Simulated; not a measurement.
# Sb2Te4Ni4, a composed functional: a self-consistent calculation at fixed positions

Program: an electronic-structure code (development build), plane waves with its own PAW datasets. The cell is strained, with displaced atoms. It was generated, and needn't be a real material.

## Input

Lengths are in Å, energies in eV and positions fractional. Keys for the starting density, mixing and convergence are left out.

```yaml
crystal:
  lattice:
    - [4.05746, 0.037452, -0.004042]
    - [-1.996296, 3.440828, 0.013251]
    - [-0.016191, 0.051943, 16.034864]
  atoms:
    - { symbol: Sb, position: [0.348162, 0.721921, 0.246401] }
    - { symbol: Sb, position: [0.665154, 0.339314, 0.742669] }
    - { symbol: Te, position: [0.338013, 0.682445, 0.591376] }
    - { symbol: Te, position: [0.694199, 0.390679, 0.075722] }
    - { symbol: Te, position: [0.359349, 0.735115, 0.932178] }
    - { symbol: Te, position: [0.6317, 0.359698, 0.40933] }
    - { symbol: Ni, position: [0.951364, 0.932366, 0.169819] }
    - { symbol: Ni, position: [0.964873, 0.004617, 0.662967] }
    - { symbol: Ni, position: [0.96358, 0.956806, 0.344108] }
    - { symbol: Ni, position: [0.003572, 0.063528, 0.827382] }
kpoints:
  mp_grid: { grid: [5, 5, 2], shift: [0.5, 0.5, 0.5] }
magnetization:
  spin_polarized: false
scf:
  occupations: { method: fermi_dirac }
  lower_state_search: "off"
hamiltonian:
  pseudopotentials: { kind: paw }
  xc: { exchange: { rpw86: 0.44, pbe: 0.56 }, correlation: lyp }
basis:
  ecutwfc: 420
```

## Result

- Free energy: -64408.4366 eV per cell, -6440.8437 eV per atom (its zero depends on the PAW datasets)
- Energy extrapolated to zero smearing: -64408.3366 eV per cell
- Valence electrons: 166
- k-points at the start of the run: 25
- Spin: not polarised

Electrons near each atom are the smooth valence density's integral over a sphere (radii in Å: Sb 1.40, Te 1.40, Ni 1.38). The spheres may overlap, only waves up to 11 Å⁻¹ are summed, and the values aren't ionic charges.

| Atom | Electrons |
|---|---|
| Sb 1 | 13.16 |
| Sb 2 | 13.17 |
| Te 3 | 14.13 |
| Te 4 | 14.09 |
| Te 5 | 14.00 |
| Te 6 | 14.16 |
| Ni 7 | 17.75 |
| Ni 8 | 17.83 |
| Ni 9 | 17.79 |
| Ni 10 | 17.49 |

Long-wave Fourier components of the smooth valence density, as its integral over the cell times exp(-iG·r), in electrons:

| h k l | d, Å | Re | Im |
|---|---|---|---|
| 0 0 1 | 16.035 | -0.77 | -0.08 |
| 0 0 2 | 8.017 | -30.3 | -2.50 |
| 0 0 3 | 5.345 | 10.1 | -3.37 |
| 0 0 4 | 4.009 | -30.9 | 4.97 |
| 1 0 0 | 3.528 | 23.1 | 11.6 |
| 1 -1 0 | 3.471 | 26.8 | 0.62 |
| 0 1 0 | 3.459 | 28.0 | 10.5 |
| 1 0 1 | 3.447 | 4.14 | 1.74 |
| 1 0 -1 | 3.445 | -4.86 | -1.25 |
| 1 -1 -1 | 3.396 | 6.15 | 2.26 |
| 1 -1 1 | 3.389 | -17.6 | -2.12 |
| 0 1 1 | 3.386 | 13.5 | 3.32 |
| 0 1 -1 | 3.377 | -16.2 | -0.82 |
| 1 0 2 | 3.231 | -24.6 | -7.11 |

This state isn't known to be the ground state.
